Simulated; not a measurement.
# K4O6Pb4, PBE: a self-consistent calculation at fixed positions

Program: an electronic-structure code (development build), plane waves with its own PAW datasets. The cell is a slab in vacuum. It was generated, and needn't be a real material.

## Input

Lengths are in Å, energies in eV and positions fractional. Keys for the starting density, mixing and convergence are left out.

```yaml
crystal:
  lattice:
    - [7.305415, 0.0, 0.0]
    - [-2.427872, -6.888672, 0.0]
    - [0.0, 0.0, 21.67358419]
  atoms:
    - { symbol: K, position: [0.173374, 0.844936, 0.47495719] }
    - { symbol: K, position: [0.982747, 0.085978, 0.58946883] }
    - { symbol: K, position: [0.720386, 0.289068, 0.47456486] }
    - { symbol: K, position: [0.366774, 0.553553, 0.60833976] }
    - { symbol: O, position: [0.572684, 0.932685, 0.55229186] }
    - { symbol: O, position: [0.043944, 0.471649, 0.52074915] }
    - { symbol: O, position: [0.160021, 0.861197, 0.60862465] }
    - { symbol: O, position: [0.92484, 0.05033, 0.4547416] }
    - { symbol: O, position: [0.36227, 0.256104, 0.53520026] }
    - { symbol: O, position: [0.522859, 0.908504, 0.39118896] }
    - { symbol: Pb, position: [0.468448, 0.111057, 0.60326958] }
    - { symbol: Pb, position: [0.189659, 0.306667, 0.46269321] }
    - { symbol: Pb, position: [0.667966, 0.834208, 0.47305415] }
    - { symbol: Pb, position: [0.908852, 0.605626, 0.60881105] }
kpoints:
  mp_grid: { grid: [3, 3, 1], shift: [0.5, 0.5, 0.0] }
magnetization:
  spin_polarized: false
scf:
  occupations: { method: fermi_dirac }
hamiltonian:
  pseudopotentials: { kind: paw }
  xc: pbe
basis:
  ecutwfc: 420
efield:
  axis: 3
  dipole_correction: true
```

## Result

- Free energy: -57178.9000 eV per cell, -4084.2071 eV per atom (its zero depends on the PAW datasets)
- Energy extrapolated to zero smearing: -57178.8306 eV per cell
- Valence electrons: 128
- k-points at the start of the run: 5
- Spin: not polarised

Electrons near each atom are the smooth valence density's integral over a sphere (radii in Å: K 1.40, O 0.95, Pb 1.40). The spheres may overlap, only waves up to 11 Å⁻¹ are summed, and the values aren't ionic charges.

| Atom | Electrons |
|---|---|
| K 1 | 7.85 |
| K 2 | 7.91 |
| K 3 | 7.90 |
| K 4 | 7.84 |
| O 5 | 5.70 |
| O 6 | 5.54 |
| O 7 | 5.58 |
| O 8 | 5.65 |
| O 9 | 5.67 |
| O 10 | 5.38 |
| Pb 11 | 12.19 |
| Pb 12 | 12.09 |
| Pb 13 | 12.23 |
| Pb 14 | 11.98 |

Long-wave Fourier components of the smooth valence density, as its integral over the cell times exp(-iG·r), in electrons:

| h k l | d, Å | Re | Im |
|---|---|---|---|
| 0 0 1 | 21.674 | -113 | 21.2 |
| 0 0 2 | 10.837 | 75.1 | -30.3 |
| 0 0 3 | 7.224 | -31.0 | 22.5 |
| 1 0 0 | 6.890 | 0.52 | -5.57 |
| 0 1 0 | 6.889 | 17.2 | -2.25 |
| 1 0 1 | 6.566 | 3.18 | 6.67 |
| 1 0 -1 | 6.566 | -5.81 | 2.24 |
| 0 1 1 | 6.565 | -16.6 | 0.40 |
| 0 1 -1 | 6.565 | -14.3 | 7.05 |
| 1 -1 0 | 5.962 | -4.57 | 5.21 |
| 1 0 2 | 5.814 | -3.90 | -3.99 |
| 1 0 -2 | 5.814 | 10.3 | 0.71 |
| 0 1 2 | 5.814 | 12.2 | -2.28 |
| 0 1 -2 | 5.814 | 9.01 | -12.0 |

This state isn't known to be the ground state.
